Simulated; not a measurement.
# Se, PBE: a self-consistent calculation at fixed positions

Program: an electronic-structure code (development build), plane waves with its own PAW datasets. The system is an isolated atom, molecule or cluster in a periodic box.

## Input

Lengths are in Å, energies in eV and positions fractional. Keys for the starting density, mixing and convergence are left out.

```yaml
crystal:
  lattice:
    - [6.425289, 0.0, 0.0]
    - [0.0, 7.654564, 0.0]
    - [0.0, 0.0, 6.876121]
  atoms:
    - { symbol: Se, position: [0.938035, 0.510566, 0.914128] }
kpoints:
  mp_grid: { grid: [1, 1, 1], shift: [0.0, 0.0, 0.0] }
magnetization:
  spin_polarized: false
scf:
  occupations: { method: fermi_dirac }
  lower_state_search: "off"
hamiltonian:
  pseudopotentials: { kind: paw }
  xc: pbe
basis:
  ecutwfc: 420
```

## Result

- Free energy: -5465.9146 eV per cell, -5465.9146 eV per atom (its zero depends on the PAW datasets)
- Energy extrapolated to zero smearing: -5465.7237 eV per cell
- Valence electrons: 16
- k-points at the start of the run: 1
- Spin: not polarised

Electrons near each atom are the smooth valence density's integral over a sphere (radii in Å: Se 1.40). The spheres may overlap, only waves up to 11 Å⁻¹ are summed, and the values aren't ionic charges.

| Atom | Electrons |
|---|---|
| Se 1 | 14.47 |

Long-wave Fourier components of the smooth valence density, as its integral over the cell times exp(-iG·r), in electrons:

| h k l | d, Å | Re | Im |
|---|---|---|---|
| 0 1 0 | 7.655 | -14.8 | 0.99 |
| 0 0 1 | 6.876 | 12.5 | 7.51 |
| 1 0 0 | 6.425 | 13.4 | 5.48 |
| 0 1 1 | 5.115 | -12.2 | -6.23 |
| 0 1 -1 | 5.115 | -11.2 | 7.79 |
| 1 1 0 | 4.921 | -12.8 | -4.29 |
| 1 -1 0 | 4.921 | -12.1 | -5.95 |
| 1 0 1 | 4.695 | 7.98 | 10.7 |
| 1 0 -1 | 4.695 | 13.2 | -1.99 |
| 1 1 1 | 4.002 | -8.16 | -9.53 |
| 1 1 -1 | 4.002 | -12.3 | 2.70 |
| 1 -1 1 | 4.002 | -6.83 | -10.5 |
| 1 -1 -1 | 4.002 | -12.5 | 1.05 |
| 0 2 0 | 3.827 | 12.2 | -1.63 |

This state isn't known to be the ground state.
